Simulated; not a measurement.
# PbMg2, r2SCAN with spin-orbit coupling: a self-consistent calculation at fixed positions

Program: an electronic-structure code (development build), plane waves with its own PAW datasets. The cell matches entry 8101623 of the Crystallography Open Database, at 1.038 times its volume per atom.

## Input

Lengths are in Å, energies in eV and positions fractional. Keys for the starting density, mixing and convergence are left out.

```yaml
crystal:
  lattice:
    - [0.0, 3.450603, 3.450603]
    - [3.450603, 0.0, 3.450603]
    - [3.450603, 3.450603, 0.0]
  atoms:
    - { symbol: Pb, position: [0.0, 0.0, 0.0] }
    - { symbol: Mg, position: [0.25, 0.25, 0.25] }
    - { symbol: Mg, position: [0.75, 0.75, 0.75] }
kpoints:
  mp_grid: { grid: [5, 5, 5], shift: [0.0, 0.0, 0.0] }
magnetization:
  noncollinear: true
  spin_orbit: true
scf:
  occupations: { method: fermi_dirac }
hamiltonian:
  pseudopotentials: { kind: paw_fr }
  xc: r2scan
basis:
  ecutwfc: 500
```

## Result

- Free energy: -15740.6509 eV per cell, -5246.8836 eV per atom (its zero depends on the PAW datasets)
- Energy extrapolated to zero smearing: -15740.6415 eV per cell
- Valence electrons: 34
- k-points at the start of the run: 10
- Spin: spinor wavefunctions, with every site's spin moment under 0.01 μB

Electrons near each atom are the smooth valence density's integral over a sphere (radii in Å: Pb 1.40, Mg 1.40). The spheres may overlap, only waves up to 11 Å⁻¹ are summed, and the values aren't ionic charges.

| Atom | Electrons |
|---|---|
| Pb 1 | 12.30 |
| Mg 2 | 8.78 |
| Mg 3 | 8.78 |

Long-wave Fourier components of the smooth valence density, as its integral over the cell times exp(-iG·r), in electrons:

| h k l | d, Å | Re | Im |
|---|---|---|---|
| 1 1 1 | 3.984 | 9.71 | 0.00 |
| 0 0 1 | 3.984 | 9.71 | 0.00 |
| 0 1 0 | 3.984 | 9.71 | 0.00 |
| 1 0 0 | 3.984 | 9.71 | 0.00 |
| 0 1 1 | 3.451 | -6.26 | 0.00 |
| 1 0 1 | 3.451 | -6.26 | 0.00 |
| 1 1 0 | 3.451 | -6.26 | 0.00 |
| 1 2 1 | 2.440 | 18.6 | 0.00 |
| 2 1 1 | 2.440 | 18.6 | 0.00 |
| 0 1 -1 | 2.440 | 18.6 | 0.00 |
| 1 0 -1 | 2.440 | 18.6 | 0.00 |
| 1 1 2 | 2.440 | 18.6 | 0.00 |
| 1 -1 0 | 2.440 | 18.6 | 0.00 |
| 1 1 -1 | 2.081 | 4.41 | 0.00 |

This state isn't known to be the ground state.
